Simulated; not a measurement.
# Sr2ZnTiO12Ba2YRu, a composed functional: a self-consistent calculation at fixed positions

Program: an electronic-structure code (development build), plane waves with its own PAW datasets. The cell is a stack of two films. It was generated, and needn't be a real material.

## Input

Lengths are in Å, energies in eV and positions fractional. Keys for the starting density, mixing and convergence are left out.

```yaml
crystal:
  lattice:
    - [5.730907, -0.003823, -0.020168]
    - [2.868776, -4.958871, 0.000876]
    - [-0.036039, -0.022536, 10.27725]
  atoms:
    - { symbol: Sr, position: [0.479298, 0.963162, 0.379341] }
    - { symbol: Sr, position: [0.139472, 0.65386, 0.147942] }
    - { symbol: Zn, position: [0.492426, 0.917762, 0.054438] }
    - { symbol: Ti, position: [0.81752, 0.252277, 0.262471] }
    - { symbol: O, position: [0.647813, 0.606872, 0.15689] }
    - { symbol: O, position: [0.988343, 0.96158, 0.351554] }
    - { symbol: O, position: [0.182894, 0.132827, 0.183701] }
    - { symbol: O, position: [0.664221, 0.079401, 0.146046] }
    - { symbol: O, position: [0.46443, 0.424647, 0.330771] }
    - { symbol: O, position: [0.970528, 0.391251, 0.387394] }
    - { symbol: O, position: [0.856561, 0.907802, 0.655139] }
    - { symbol: O, position: [0.030364, 0.571375, 0.896057] }
    - { symbol: O, position: [0.481719, 0.521964, 0.886809] }
    - { symbol: O, position: [0.329608, 0.943329, 0.633396] }
    - { symbol: O, position: [0.522998, 0.095893, 0.883875] }
    - { symbol: O, position: [0.79242, 0.379827, 0.637756] }
    - { symbol: Ba, position: [0.000799, 0.062155, 0.876605] }
    - { symbol: Ba, position: [0.314945, 0.388835, 0.625824] }
    - { symbol: "Y", position: [0.651779, 0.725277, 0.776776] }
    - { symbol: Ru, position: [0.010478, 0.054346, 0.523026] }
kpoints:
  mp_grid: { grid: [4, 4, 2], shift: [0.0, 0.0, 0.0] }
magnetization:
  spin_polarized: false
scf:
  occupations: { method: methfessel_paxton, width: 0.1395 }
  lower_state_search: "off"
hamiltonian:
  pseudopotentials: { kind: paw }
  xc:
    exchange: { pbe: { weight: 1.0, kappa: 0.52, mu: 0.2355 } }
    correlation: { pbe: { weight: 1.0, beta: 0.0544 } }
basis:
  ecutwfc: 420
```

## Result

- Free energy: -41404.6497 eV per cell, -2070.2325 eV per atom (its zero depends on the PAW datasets)
- Energy extrapolated to zero smearing: -41404.6385 eV per cell
- Valence electrons: 163
- k-points at the start of the run: 20
- Spin: not polarised

Electrons near each atom are the smooth valence density's integral over a sphere (radii in Å: Sr 1.40, Zn 1.40, Ti 1.40, O 0.95, Ba 1.40, Y 1.40, Ru 1.40). The spheres may overlap, only waves up to 11 Å⁻¹ are summed, and the values aren't ionic charges.

| Atom | Electrons |
|---|---|
| Sr 1 | 8.07 |
| Sr 2 | 8.03 |
| Zn 3 | 11.94 |
| Ti 4 | 12.54 |
| O 5 | 5.60 |
| O 6 | 5.85 |
| O 7 | 5.61 |
| O 8 | 5.63 |
| O 9 | 5.60 |
| O 10 | 5.56 |
| O 11 | 5.60 |
| O 12 | 5.48 |
| O 13 | 5.45 |
| O 14 | 5.68 |
| O 15 | 5.54 |
| O 16 | 5.60 |
| Ba 17 | 7.41 |
| Ba 18 | 7.40 |
| Y 19 | 9.29 |
| Ru 20 | 15.53 |

Long-wave Fourier components of the smooth valence density, as its integral over the cell times exp(-iG·r), in electrons:

| h k l | d, Å | Re | Im |
|---|---|---|---|
| 0 0 1 | 10.277 | -3.42 | -7.63 |
| 0 0 2 | 5.138 | -10.0 | -4.61 |
| 1 1 0 | 4.964 | 7.97 | -14.1 |
| 1 0 0 | 4.959 | 1.56 | 9.78 |
| 0 1 0 | 4.957 | 23.5 | -6.88 |
| 1 0 -1 | 4.481 | -21.9 | 3.06 |
| 1 1 -1 | 4.477 | -14.2 | 13.6 |
| 0 1 1 | 4.472 | -18.5 | 12.3 |
| 1 1 1 | 4.463 | -20.0 | 0.01 |
| 0 1 -1 | 4.457 | 4.73 | 17.9 |
| 1 0 1 | 4.452 | -20.7 | 0.20 |
| 1 0 -2 | 3.583 | 5.49 | -14.6 |
| 1 1 -2 | 3.577 | -0.34 | -2.95 |
| 0 1 2 | 3.575 | 19.3 | -5.36 |

This state isn't known to be the ground state.
